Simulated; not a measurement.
# Na2S4Sb2, LC-ωPBE: a self-consistent calculation at fixed positions

Program: an electronic-structure code (development build), plane waves with its own PAW datasets. The cell is strained, with displaced atoms. It was generated, and needn't be a real material.

## Input

Lengths are in Å, energies in eV and positions fractional. Keys for the starting density, mixing and convergence are left out.

```yaml
crystal:
  lattice:
    - [5.906165, -0.002951, 0.028718]
    - [-0.010165, 6.082917, 0.018731]
    - [-2.727571, -2.826918, 5.877497]
  atoms:
    - { symbol: Na, position: [0.354968, 0.633625, 0.729912] }
    - { symbol: Na, position: [0.630676, 0.349521, 0.234839] }
    - { symbol: S, position: [0.278695, 0.114899, 0.722491] }
    - { symbol: S, position: [0.66169, 0.855474, 0.267149] }
    - { symbol: Sb, position: [0.081277, 0.899889, 0.23501] }
    - { symbol: Sb, position: [0.893076, 0.106293, 0.747176] }
    - { symbol: S, position: [0.12297, 0.299108, 0.258954] }
    - { symbol: S, position: [0.879767, 0.681526, 0.755061] }
kpoints:
  mp_grid: { grid: [2, 2, 2], shift: [0, 0, 0] }
magnetization:
  spin_polarized: false
scf:
  occupations: { method: cold, width: 0.2785 }
hamiltonian:
  pseudopotentials: { kind: paw }
  xc: lc_wpbe
basis:
  ecutwfc: 420
```

## Result

The hybrid ran on the mesh above. Its free energy and density were then corrected to a 4×4×3 mesh, by adding the change that a PBE run showed between the two meshes.

- Free energy: -19558.8150 eV per cell, -2444.8519 eV per atom (its zero depends on the PAW datasets)
- Valence electrons: 72
- k-points at the start of the run: 8
- Spin: not polarised

Electrons near each atom are the smooth valence density's integral over a sphere (radii in Å: Na 1.40, S 1.32, Sb 1.40). The spheres may overlap, only waves up to 11 Å⁻¹ are summed, and the values aren't ionic charges.

| Atom | Electrons |
|---|---|
| Na 1 | 8.19 |
| Na 2 | 8.17 |
| S 3 | 5.39 |
| S 4 | 5.26 |
| Sb 5 | 12.87 |
| Sb 6 | 12.86 |
| S 7 | 5.37 |
| S 8 | 5.27 |

Long-wave Fourier components of the smooth valence density, as the integral over the cell of the density times exp(-iG·r), in electrons:

| h k l | d, Å | Re | Im |
|---|---|---|---|
| 0 0 1 | 5.899 | -0.81 | -0.03 |
| 0 1 0 | 5.492 | 12.7 | -0.47 |
| 1 0 0 | 5.369 | 13.4 | 0.44 |
| 0 1 -1 | 5.319 | -0.31 | 0.80 |
| 1 0 -1 | 5.191 | 0.65 | 0.09 |
| 1 -1 0 | 4.242 | 10.9 | 0.80 |
| 1 1 -1 | 4.226 | 0.58 | -0.17 |
| 1 1 0 | 3.533 | 21.6 | 0.54 |
| 1 -1 1 | 3.449 | -20.2 | -4.18 |
| 1 -1 -1 | 3.439 | 19.8 | -1.08 |
| 0 1 1 | 3.363 | -0.35 | -0.92 |
| 1 1 -2 | 3.345 | -21.0 | 4.80 |
| 1 0 1 | 3.338 | 2.21 | 1.85 |
| 0 1 -2 | 3.244 | -8.14 | 0.85 |

This state isn't known to be the ground state.
